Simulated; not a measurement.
# Lu2Br2O2, PBE: a self-consistent calculation at fixed positions

Program: an electronic-structure code (development build), plane waves with its own PAW datasets. The cell is strained, with displaced atoms. It was generated, and needn't be a real material.

## Input

Lengths are in Å, energies in eV and positions fractional. Keys for the starting density, mixing and convergence are left out.

```yaml
crystal:
  lattice:
    - [3.602395, 0.00641, -0.062542]
    - [0.00641, 3.890924, 0.085629]
    - [-0.138786, 0.190018, 8.591331]
  atoms:
    - { symbol: Lu, position: [0.78259, 0.735216, 0.362409] }
    - { symbol: Lu, position: [0.25725, 0.276659, 0.646102] }
    - { symbol: Br, position: [0.218664, 0.246427, 0.155937] }
    - { symbol: Br, position: [0.770529, 0.698932, 0.840883] }
    - { symbol: O, position: [0.721972, 0.252095, 0.477891] }
    - { symbol: O, position: [0.282431, 0.812554, 0.503577] }
kpoints:
  mp_grid: { grid: [5, 5, 2], shift: [0.5, 0.5, 0.5] }
magnetization:
  spin_polarized: false
scf:
  occupations: { method: fermi_dirac }
  lower_state_search: "off"
hamiltonian:
  pseudopotentials: { kind: paw }
  xc: pbe
basis:
  ecutwfc: 420
```

## Result

- Free energy: -36176.9346 eV per cell, -6029.4891 eV per atom (its zero depends on the PAW datasets)
- Energy extrapolated to zero smearing: -36176.9346 eV per cell
- Valence electrons: 76
- k-points at the start of the run: 25
- Spin: not polarised

Electrons near each atom are the smooth valence density's integral over a sphere (radii in Å: Lu 1.40, Br 1.40, O 0.95). The spheres may overlap, only waves up to 11 Å⁻¹ are summed, and the values aren't ionic charges.

| Atom | Electrons |
|---|---|
| Lu 1 | 23.05 |
| Lu 2 | 22.85 |
| Br 3 | 6.10 |
| Br 4 | 6.10 |
| O 5 | 5.74 |
| O 6 | 5.74 |

Long-wave Fourier components of the smooth valence density, as its integral over the cell times exp(-iG·r), in electrons:

| h k l | d, Å | Re | Im |
|---|---|---|---|
| 0 0 1 | 8.581 | -34.3 | 0.12 |
| 0 0 2 | 4.291 | -1.51 | 1.58 |
| 0 1 0 | 3.888 | -4.39 | -0.42 |
| 0 1 1 | 3.602 | 22.5 | -3.02 |
| 1 0 0 | 3.601 | 2.35 | -0.30 |
| 0 1 -1 | 3.484 | -21.1 | 1.44 |
| 1 0 -1 | 3.361 | -22.5 | 3.02 |
| 1 0 1 | 3.281 | 23.4 | -4.11 |
| 0 1 2 | 2.947 | -33.5 | 1.72 |
| 0 0 3 | 2.860 | 16.2 | -4.08 |
| 0 1 -2 | 2.820 | 38.1 | 1.19 |
| 1 0 -2 | 2.805 | 35.6 | -2.20 |
| 1 0 2 | 2.714 | -39.0 | 5.15 |
| 1 1 0 | 2.648 | -28.0 | 2.58 |

This state isn't known to be the ground state.
